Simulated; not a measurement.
# Ca2H2I2, PBE with spin-orbit coupling: a self-consistent calculation at fixed positions

Program: an electronic-structure code (development build), plane waves with its own PAW datasets. The cell is a known structure type with other elements put in, at an estimated volume, with no exact symmetry. It was generated, and needn't be a real material.

## Input

Lengths are in Å, energies in eV and positions fractional. Keys for the starting density, mixing and convergence are left out.

```yaml
crystal:
  lattice:
    - [4.19905088, 0.09146332, 0.0715348]
    - [0.09146332, 4.08518095, 0.04390082]
    - [0.14668591, 0.09002164, 8.78909684]
  atoms:
    - { symbol: Ca, position: [0.005597, 0.488549, 0.142407] }
    - { symbol: Ca, position: [0.527662, 0.990129, 0.870626] }
    - { symbol: H, position: [0.983687, 0.967111, 3.2e-05] }
    - { symbol: H, position: [0.516006, 0.496807, 0.998668] }
    - { symbol: I, position: [0.006168, 0.506383, 0.678033] }
    - { symbol: I, position: [0.481211, 0.025483, 0.336512] }
kpoints:
  mp_grid: { grid: [4, 5, 2], shift: [0.5, 0.5, 0.5] }
magnetization:
  noncollinear: true
  spin_orbit: true
scf:
  occupations: { method: fermi_dirac }
hamiltonian:
  pseudopotentials: { kind: paw_fr }
  xc: pbe
basis:
  ecutwfc: 420
```

## Result

- Free energy: -18703.9198 eV per cell, -3117.3200 eV per atom (its zero depends on the PAW datasets)
- Energy extrapolated to zero smearing: -18703.9198 eV per cell
- Valence electrons: 56
- k-points at the start of the run: 20
- Spin: spinor wavefunctions, with every site's spin moment under 0.01 μB

Electrons near each atom are the smooth valence density's integral over a sphere (radii in Å: Ca 1.40, H 0.66, I 1.40). The spheres may overlap, only waves up to 11 Å⁻¹ are summed, and the values aren't ionic charges.

| Atom | Electrons |
|---|---|
| Ca 1 | 8.34 |
| Ca 2 | 8.36 |
| H 3 | 0.65 |
| H 4 | 0.65 |
| I 5 | 15.12 |
| I 6 | 15.11 |

Long-wave Fourier components of the smooth valence density, as its integral over the cell times exp(-iG·r), in electrons:

| h k l | d, Å | Re | Im |
|---|---|---|---|
| 0 0 1 | 8.784 | -1.28 | 0.23 |
| 0 0 2 | 4.392 | -14.2 | 1.48 |
| 1 0 0 | 4.194 | 0.18 | -0.82 |
| 0 1 0 | 4.082 | -0.17 | -1.40 |
| 1 0 1 | 3.834 | -1.25 | 13.2 |
| 1 0 -1 | 3.737 | 2.39 | -9.47 |
| 0 1 1 | 3.730 | -3.24 | -10.2 |
| 0 1 -1 | 3.674 | 2.23 | 11.9 |
| 1 0 2 | 3.085 | -2.96 | -27.5 |
| 0 1 2 | 3.020 | 3.51 | 28.7 |
| 1 1 0 | 2.991 | -29.6 | 1.82 |
| 1 0 -2 | 2.985 | -2.06 | 28.6 |
| 0 1 -2 | 2.961 | 1.47 | -26.7 |
| 0 0 3 | 2.928 | 11.9 | -1.54 |

This state isn't known to be the ground state.
